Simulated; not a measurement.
# Y4Pb8, r2SCAN: a self-consistent calculation at fixed positions

Program: an electronic-structure code (development build), plane waves with its own PAW datasets. The cell is a known structure type with other elements put in, then strained and with its atoms displaced. It was generated, and needn't be a real material.

## Input

Lengths are in Å, energies in eV and positions fractional. Keys for the starting density, mixing and convergence are left out.

```yaml
crystal:
  lattice:
    - [6.490272, -0.002899, 0.152791]
    - [-3.247647, 5.677458, -0.093489]
    - [0.24956, -0.032238, 10.552346]
  atoms:
    - { symbol: "Y", position: [0.349128, 0.674564, 0.062793] }
    - { symbol: "Y", position: [0.661264, 0.341791, 0.546395] }
    - { symbol: "Y", position: [0.370286, 0.683341, 0.434313] }
    - { symbol: "Y", position: [0.658304, 0.35553, 0.948251] }
    - { symbol: Pb, position: [0.821121, 0.669975, 0.275313] }
    - { symbol: Pb, position: [0.165957, 0.815976, 0.740365] }
    - { symbol: Pb, position: [0.316004, 0.150047, 0.236548] }
    - { symbol: Pb, position: [0.205934, 0.341147, 0.736293] }
    - { symbol: Pb, position: [0.828588, 0.194032, 0.236223] }
    - { symbol: Pb, position: [0.647296, 0.824504, 0.755044] }
    - { symbol: Pb, position: [0.993808, 0.018757, 0.002174] }
    - { symbol: Pb, position: [0.020564, 0.994196, 0.501723] }
kpoints:
  mp_grid: { grid: [3, 3, 2], shift: [0.0, 0.0, 0.0] }
magnetization:
  spin_polarized: false
scf:
  occupations: { method: gaussian, width: 0.0798 }
  lower_state_search: "off"
hamiltonian:
  pseudopotentials: { kind: paw }
  xc: r2scan
basis:
  ecutwfc: 500
```

## Result

- Free energy: -110807.3007 eV per cell, -9233.9417 eV per atom (its zero depends on the PAW datasets)
- Energy extrapolated to zero smearing: -110807.2923 eV per cell
- Valence electrons: 156
- k-points at the start of the run: 10
- Spin: not polarised

Electrons near each atom are the smooth valence density's integral over a sphere (radii in Å: Y 1.40, Pb 1.40). The spheres may overlap, only waves up to 11 Å⁻¹ are summed, and the values aren't ionic charges.

| Atom | Electrons |
|---|---|
| Y 1 | 8.65 |
| Y 2 | 8.65 |
| Y 3 | 8.66 |
| Y 4 | 8.63 |
| Pb 5 | 12.08 |
| Pb 6 | 12.05 |
| Pb 7 | 12.07 |
| Pb 8 | 12.06 |
| Pb 9 | 12.06 |
| Pb 10 | 12.06 |
| Pb 11 | 12.04 |
| Pb 12 | 12.06 |

Long-wave Fourier components of the smooth valence density, as its integral over the cell times exp(-iG·r), in electrons:

| h k l | d, Å | Re | Im |
|---|---|---|---|
| 0 0 1 | 10.543 | -1.38 | -1.65 |
| 0 1 0 | 5.676 | 14.5 | 1.69 |
| 1 -1 0 | 5.633 | 20.0 | -1.44 |
| 1 0 0 | 5.629 | 10.8 | -1.61 |
| 0 0 2 | 5.272 | -18.9 | -2.75 |
| 1 -1 1 | 5.061 | -10.1 | 6.44 |
| 1 0 1 | 5.046 | 11.0 | -0.96 |
| 0 1 -1 | 5.010 | 11.8 | -2.34 |
| 0 1 1 | 4.985 | -9.51 | -5.64 |
| 1 0 -1 | 4.889 | -12.4 | 3.31 |
| 1 -1 -1 | 4.880 | 8.02 | 2.65 |
| 1 -1 2 | 3.936 | 4.45 | 0.63 |
| 1 0 2 | 3.923 | -5.25 | 1.43 |
| 0 1 -2 | 3.874 | 7.65 | 0.91 |

This state isn't known to be the ground state.
